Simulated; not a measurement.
# Ba2Au4S4, PBE: a self-consistent calculation at fixed positions

Program: an electronic-structure code (development build), plane waves with its own PAW datasets. The cell matches entry 4345844 of the Crystallography Open Database, at 0.989 times its volume per atom.

## Input

Lengths are in Å, energies in eV and positions fractional. Keys for the starting density, mixing and convergence are left out.

```yaml
crystal:
  lattice:
    - [0.0, 6.36707, 0.0]
    - [6.36707, 0.0, 0.0]
    - [3.183535, 3.183535, -6.370936]
  atoms:
    - { symbol: Ba, position: [0.375, 0.625, 0.75] }
    - { symbol: Ba, position: [0.625, 0.375, 0.25] }
    - { symbol: Au, position: [0.0, 0.5, 0.5] }
    - { symbol: Au, position: [0.5, 0.0, 0.0] }
    - { symbol: Au, position: [0.0, 0.0, 0.5] }
    - { symbol: Au, position: [0.0, 0.0, 0.0] }
    - { symbol: S, position: [0.1303, 0.3803, 0.2394] }
    - { symbol: S, position: [0.3803, 0.1303, 0.7394] }
    - { symbol: S, position: [0.8697, 0.6197, 0.7606] }
    - { symbol: S, position: [0.6197, 0.8697, 0.2606] }
kpoints:
  mp_grid: { grid: [3, 3, 3], shift: [0.0, 0.0, 0.5] }
magnetization:
  spin_polarized: false
scf:
  occupations: { method: fermi_dirac }
  lower_state_search: "off"
hamiltonian:
  pseudopotentials: { kind: paw }
  xc: pbe
basis:
  ecutwfc: 420
```

## Result

- Free energy: -68114.1495 eV per cell, -6811.4149 eV per atom (its zero depends on the PAW datasets)
- Energy extrapolated to zero smearing: -68114.1493 eV per cell
- Valence electrons: 120
- k-points at the start of the run: 6
- Spin: not polarised

Electrons near each atom are the smooth valence density's integral over a sphere (radii in Å: Ba 1.40, Au 1.40, S 1.32). The spheres may overlap, only waves up to 11 Å⁻¹ are summed, and the values aren't ionic charges.

| Atom | Electrons |
|---|---|
| Ba 1 | 7.36 |
| Ba 2 | 7.36 |
| Au 3 | 17.95 |
| Au 4 | 17.95 |
| Au 5 | 17.95 |
| Au 6 | 17.95 |
| S 7 | 5.55 |
| S 8 | 5.55 |
| S 9 | 5.55 |
| S 10 | 5.55 |

Long-wave Fourier components of the smooth valence density, as its integral over the cell times exp(-iG·r), in electrons:

| h k l | d, Å | Re | Im |
|---|---|---|---|
| 0 1 0 | 5.696 | 22.5 | 0.00 |
| 0 1 1 | 5.696 | 22.5 | 0.00 |
| 1 0 0 | 5.696 | 22.5 | 0.00 |
| 1 0 1 | 5.696 | -22.5 | 0.00 |
| 1 1 0 | 3.677 | -4.53 | 0.00 |
| 1 1 2 | 3.677 | 4.53 | 0.00 |
| 1 -1 1 | 3.677 | 4.53 | 0.00 |
| 1 -1 -1 | 3.677 | -4.53 | 0.00 |
| 0 1 2 | 3.533 | 31.7 | 0.00 |
| 0 1 -1 | 3.533 | 31.7 | 0.00 |
| 1 0 2 | 3.533 | 31.7 | 0.00 |
| 1 0 -1 | 3.533 | -31.7 | 0.00 |
| 0 0 2 | 3.186 | 29.9 | 0.00 |
| 0 2 1 | 3.183 | 19.1 | 0.00 |

This state isn't known to be the ground state.
